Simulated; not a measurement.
# Tb4Ir4Si4, PBE: a self-consistent calculation at fixed positions

Program: an electronic-structure code (development build), plane waves with its own PAW datasets. The cell is strained, with displaced atoms. It was generated, and needn't be a real material.

## Input

Lengths are in Å, energies in eV and positions fractional. Keys for the starting density, mixing and convergence are left out.

```yaml
crystal:
  lattice:
    - [6.961544, 0.006674, -0.058886]
    - [0.004095, 4.26622, 0.011376]
    - [-0.063729, 0.020067, 7.277659]
  atoms:
    - { symbol: Tb, position: [0.018216, 0.163915, 0.708009] }
    - { symbol: Tb, position: [0.509768, 0.713862, 0.198786] }
    - { symbol: Tb, position: [0.491142, 0.222414, 0.809233] }
    - { symbol: Tb, position: [0.993955, 0.756252, 0.310991] }
    - { symbol: Ir, position: [0.170884, 0.195996, 0.086346] }
    - { symbol: Ir, position: [0.352049, 0.754887, 0.55279] }
    - { symbol: Ir, position: [0.671512, 0.189891, 0.431135] }
    - { symbol: Ir, position: [0.856281, 0.792035, 0.925077] }
    - { symbol: Si, position: [0.292514, 0.254976, 0.34171] }
    - { symbol: Si, position: [0.240354, 0.769088, 0.840271] }
    - { symbol: Si, position: [0.773955, 0.233436, 0.158653] }
    - { symbol: Si, position: [0.75381, 0.69262, 0.673728] }
kpoints:
  mp_grid: { grid: [3, 4, 3], shift: [0.5, 0.5, 0.0] }
magnetization:
  spin_polarized: false
scf:
  occupations: { method: fermi_dirac }
  lower_state_search: "off"
hamiltonian:
  pseudopotentials: { kind: paw }
  xc: pbe
basis:
  ecutwfc: 420
```

## Result

- Free energy: -90044.3352 eV per cell, -7503.6946 eV per atom (its zero depends on the PAW datasets)
- Energy extrapolated to zero smearing: -90042.8446 eV per cell
- Valence electrons: 160
- k-points at the start of the run: 18
- Spin: not polarised

Electrons near each atom are the smooth valence density's integral over a sphere (radii in Å: Tb 1.40, Ir 1.40, Si 1.40). The spheres may overlap, only waves up to 11 Å⁻¹ are summed, and the values aren't ionic charges.

| Atom | Electrons |
|---|---|
| Tb 1 | 17.28 |
| Tb 2 | 17.11 |
| Tb 3 | 17.06 |
| Tb 4 | 17.07 |
| Ir 5 | 16.27 |
| Ir 6 | 16.12 |
| Ir 7 | 16.17 |
| Ir 8 | 16.39 |
| Si 9 | 4.21 |
| Si 10 | 3.89 |
| Si 11 | 3.97 |
| Si 12 | 4.24 |

Long-wave Fourier components of the smooth valence density, as the integral over the cell of the density times exp(-iG·r), in electrons:

| h k l | d, Å | Re | Im |
|---|---|---|---|
| 0 0 1 | 7.277 | -0.61 | -1.89 |
| 1 0 0 | 6.961 | 0.22 | -1.35 |
| 1 0 -1 | 5.074 | 6.12 | -2.72 |
| 1 0 1 | 4.987 | 8.87 | 0.83 |
| 0 1 0 | 4.266 | 19.9 | 2.98 |
| 0 1 1 | 3.689 | 23.1 | 5.34 |
| 0 1 -1 | 3.672 | -22.6 | -11.5 |
| 1 1 0 | 3.641 | 6.80 | 3.15 |
| 0 0 2 | 3.638 | -15.7 | 4.58 |
| 1 -1 0 | 3.634 | 12.4 | -1.50 |
| 2 0 0 | 3.480 | 26.6 | 2.05 |
| 1 -1 -1 | 3.269 | 28.9 | -7.60 |
| 1 1 -1 | 3.261 | -23.1 | -2.53 |
| 1 1 1 | 3.250 | -27.3 | -0.58 |

This state isn't known to be the ground state. Spin polarisation was switched off, and a magnetic state may lie much lower.
